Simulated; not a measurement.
# Cr2As2, PBE: a self-consistent calculation at fixed positions

Program: an electronic-structure code (development build), plane waves with its own PAW datasets. The cell is a known structure type with other elements put in, at an estimated volume. It was generated, and needn't be a real material.

## Input

Lengths are in Å, energies in eV and positions fractional. Keys for the starting density, mixing and convergence are left out.

```yaml
crystal:
  lattice:
    - [0.0, 3.31401469, 0.0]
    - [3.31401469, 0.0, 0.0]
    - [1.65700685, 1.65700685, -5.67120106]
  atoms:
    - { symbol: Cr, position: [0.0, 0.0, 0.0], spin: 3, spin_axis: [1.0, 0.0, 0.0] }
    - { symbol: Cr, position: [0.75, 0.25, 0.5], spin: 3, spin_axis: [1.0, 0.0, 0.0] }
    - { symbol: As, position: [0.5, 0.5, 0.0] }
    - { symbol: As, position: [0.25, 0.75, 0.5] }
kpoints:
  mp_grid: { grid: [6, 6, 3], shift: [0.0, 0.0, 0.5] }
magnetization:
  noncollinear: true
  spin_orbit: false
  spin_spiral: { q: [0.5, 0.0, 0.0] }
scf:
  occupations: { method: fermi_dirac, width: 0.0255 }
hamiltonian:
  pseudopotentials: { kind: paw }
  xc: pbe
basis:
  ecutwfc: 420
```

## Result

- Free energy: -16466.1748 eV per cell, -4116.5437 eV per atom (its zero depends on the PAW datasets)
- Energy extrapolated to zero smearing: -16466.1718 eV per cell
- Valence electrons: 58
- k-points at the start of the run: 56
- Spin: spinor wavefunctions

Electrons near each atom are the smooth valence density's integral over a sphere (radii in Å: Cr 1.40, As 1.40). The spheres may overlap, only waves up to 11 Å⁻¹ are summed, and the values aren't ionic charges. The spin moments are the program's own, under a smooth weight round each atom that overlaps its neighbours', so an atom can show some of a neighbour's spin and they needn't add up to the total. Each is in the spiral's frame at its atom.

| Atom | Electrons | Spin moment (x, y, z), μB |
|---|---|---|
| Cr 1 | 13.63 | 1.63, 1.59, 0.00 |
| Cr 2 | 13.63 | 1.63, -1.59, 0.00 |
| As 3 | 14.45 | -0.01, 0.00, 0.00 |
| As 4 | 14.45 | -0.01, 0.00, 0.00 |

Long-wave Fourier components of the smooth valence density, as the integral over the cell of the density times exp(-iG·r), in electrons:

| h k l | d, Å | Re | Im |
|---|---|---|---|
| 0 1 0 | 3.181 | -0.67 | 0.67 |
| 0 1 1 | 3.181 | -0.67 | -0.67 |
| 1 0 0 | 3.181 | -0.66 | -0.66 |
| 1 0 1 | 3.181 | -0.65 | 0.65 |
| 0 0 2 | 2.836 | 37.6 | 0.00 |
| 0 1 2 | 2.492 | -0.60 | 0.60 |
| 0 1 -1 | 2.492 | -0.59 | -0.59 |
| 1 0 2 | 2.492 | -0.57 | -0.57 |
| 1 0 -1 | 2.492 | -0.58 | 0.58 |
| 1 1 2 | 2.166 | 29.8 | 0.00 |
| 1 -1 1 | 2.166 | 29.8 | 0.00 |
| 1 -1 -1 | 2.166 | 29.7 | 0.00 |
| 1 1 0 | 2.166 | 29.7 | 0.00 |
| 0 1 3 | 1.872 | -0.52 | -0.52 |

This state isn't known to be the ground state.
